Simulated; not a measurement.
# Te2Rh2Ce7, r2SCAN: a self-consistent calculation at fixed positions

Program: an electronic-structure code (development build), plane waves with its own PAW datasets. The cell is a known structure type with other elements put in, then strained and with its atoms displaced. It was generated, and needn't be a real material.

## Input

Lengths are in Å, energies in eV and positions fractional. Keys for the starting density, mixing and convergence are left out.

```yaml
crystal:
  lattice:
    - [-2.239439, 7.852788, 5.179458]
    - [4.029804, -0.065065, -0.078121]
    - [1.982275, 7.77181, -5.153855]
  atoms:
    - { symbol: Te, position: [0.318992, 0.30768, 0.660873] }
    - { symbol: Rh, position: [0.31287, 0.062095, 0.158281] }
    - { symbol: Rh, position: [0.82998, 0.075671, 0.689773] }
    - { symbol: Te, position: [0.734462, 0.201469, 0.267059] }
    - { symbol: Ce, position: [0.092642, 0.727404, 0.623484] }
    - { symbol: Ce, position: [0.371182, 0.746967, 0.914976] }
    - { symbol: Ce, position: [0.990554, 0.989238, 0.000532] }
    - { symbol: Ce, position: [0.717997, 0.593436, 0.545234] }
    - { symbol: Ce, position: [0.44826, 0.587317, 0.280193] }
    - { symbol: Ce, position: [0.687527, 0.388501, 0.934851] }
    - { symbol: Ce, position: [0.055679, 0.354546, 0.310776] }
kpoints:
  mp_grid: { grid: [2, 5, 2], shift: [0.0, 0.5, 0.5] }
magnetization:
  spin_polarized: false
scf:
  occupations: { method: fermi_dirac }
  lower_state_search: standard
hamiltonian:
  pseudopotentials: { kind: paw }
  xc: r2scan
basis:
  ecutwfc: 500
```

## Result

- Free energy: -72955.8294 eV per cell, -6632.3481 eV per atom (its zero depends on the PAW datasets)
- Energy extrapolated to zero smearing: -72955.1818 eV per cell
- Valence electrons: 150
- k-points at the start of the run: 10
- Spin: not polarised

Electrons near each atom are the smooth valence density's integral over a sphere (radii in Å: Te 1.40, Rh 1.40, Ce 1.40). The spheres may overlap, only waves up to 11 Å⁻¹ are summed, and the values aren't ionic charges.

| Atom | Electrons |
|---|---|
| Te 1 | 14.30 |
| Rh 2 | 16.34 |
| Rh 3 | 16.32 |
| Te 4 | 14.27 |
| Ce 5 | 9.35 |
| Ce 6 | 9.32 |
| Ce 7 | 9.27 |
| Ce 8 | 9.37 |
| Ce 9 | 9.36 |
| Ce 10 | 9.36 |
| Ce 11 | 9.34 |

Long-wave Fourier components of the smooth valence density, as its integral over the cell times exp(-iG·r), in electrons:

| h k l | d, Å | Re | Im |
|---|---|---|---|
| 1 0 0 | 8.578 | -0.27 | 0.83 |
| 0 0 1 | 8.560 | -0.91 | -0.98 |
| 1 0 1 | 7.809 | -13.0 | 0.86 |
| 1 0 -1 | 5.125 | -2.59 | -16.2 |
| 2 0 1 | 4.646 | -2.40 | 0.52 |
| 1 0 2 | 4.637 | -9.76 | -3.14 |
| 2 0 0 | 4.289 | -27.2 | 21.1 |
| 0 0 2 | 4.280 | -22.4 | -21.8 |
| 1 -1 0 | 3.930 | 2.88 | 1.61 |
| 2 0 2 | 3.905 | 28.5 | 4.29 |
| 0 1 1 | 3.868 | 5.16 | 0.47 |
| 1 -1 -1 | 3.797 | -1.26 | -22.6 |
| 0 1 0 | 3.700 | 8.53 | -20.9 |
| 2 -1 0 | 3.458 | -15.1 | -4.45 |

This state isn't known to be the ground state.
